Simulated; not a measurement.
# Y4Cu4Sc2, PBE +U: a self-consistent calculation at fixed positions

Program: an electronic-structure code (development build), plane waves with its own PAW datasets. The cell is a known structure type with other elements put in, at an estimated volume. It was generated, and needn't be a real material.

## Input

Lengths are in Å, energies in eV and positions fractional. Keys for the starting density, mixing and convergence are left out.

```yaml
crystal:
  lattice:
    - [7.652286, 0.0, 0.0]
    - [0.0, 7.652286, 0.0]
    - [0.0, 0.0, 3.753548]
  atoms:
    - { symbol: "Y", position: [0.17159, 0.67159, 0.5] }
    - { symbol: "Y", position: [0.32841, 0.17159, 0.5] }
    - { symbol: "Y", position: [0.82841, 0.32841, 0.5] }
    - { symbol: "Y", position: [0.67159, 0.82841, 0.5] }
    - { symbol: Cu, position: [0.37839, 0.87839, 0.0] }
    - { symbol: Cu, position: [0.12161, 0.37839, 0.0] }
    - { symbol: Cu, position: [0.62161, 0.12161, 0.0] }
    - { symbol: Cu, position: [0.87839, 0.62161, 0.0] }
    - { symbol: Sc, position: [0.0, 0.0, 0.0] }
    - { symbol: Sc, position: [0.5, 0.5, 0.0] }
kpoints:
  mp_grid: { grid: [3, 3, 5], shift: [0.5, 0.5, 0.5] }
magnetization:
  spin_polarized: false
scf:
  occupations: { method: fermi_dirac }
  lower_state_search: "off"
hamiltonian:
  pseudopotentials: { kind: paw }
  xc: pbe
  hubbard:
    projectors: all-electron-ortho-atomic
    sites: [{ species: Cu, l: d, u_eff: 1.21 }]
basis:
  ecutwfc: 420
```

## Result

- Free energy: -46168.1923 eV per cell, -4616.8192 eV per atom (its zero depends on the PAW datasets)
- Energy extrapolated to zero smearing: -46167.9334 eV per cell
- Valence electrons: 142
- k-points at the start of the run: 9
- Spin: not polarised

Electrons near each atom are the smooth valence density's integral over a sphere (radii in Å: Y 1.40, Cu 1.40, Sc 1.40). The spheres may overlap, only waves up to 11 Å⁻¹ are summed, and the values aren't ionic charges.

| Atom | Electrons |
|---|---|
| Y 1 | 8.84 |
| Y 2 | 8.84 |
| Y 3 | 8.84 |
| Y 4 | 8.84 |
| Cu 5 | 18.57 |
| Cu 6 | 18.57 |
| Cu 7 | 18.57 |
| Cu 8 | 18.57 |
| Sc 9 | 9.48 |
| Sc 10 | 9.48 |

Eigenvalues of the Hubbard occupation matrices (for one spin):

- Cu 5 3d: 0.97 0.97 0.97 0.97 0.97
- Cu 6 3d: 0.97 0.97 0.97 0.97 0.97
- Cu 7 3d: 0.97 0.97 0.97 0.97 0.97
- Cu 8 3d: 0.97 0.97 0.97 0.97 0.97

Long-wave Fourier components of the smooth valence density, as its integral over the cell times exp(-iG·r), in electrons:

| h k l | d, Å | Re | Im |
|---|---|---|---|
| 1 1 0 | 5.411 | -25.8 | 0.00 |
| 1 -1 0 | 5.411 | -25.8 | 0.00 |
| 0 2 0 | 3.826 | 2.96 | 0.00 |
| 2 0 0 | 3.826 | 2.96 | 0.00 |
| 0 0 1 | 3.753 | 52.4 | 0.00 |
| 1 2 0 | 3.422 | 24.9 | 0.00 |
| 1 -2 0 | 3.422 | -24.9 | 0.00 |
| 2 1 0 | 3.422 | -24.9 | 0.00 |
| 2 -1 0 | 3.422 | 24.9 | 0.00 |
| 1 1 1 | 3.084 | -13.2 | 0.00 |
| 1 1 -1 | 3.084 | -13.2 | 0.00 |
| 1 -1 1 | 3.084 | -13.2 | 0.00 |
| 1 -1 -1 | 3.084 | -13.2 | 0.00 |
| 2 2 0 | 2.705 | 17.0 | 0.00 |

This state isn't known to be the ground state.
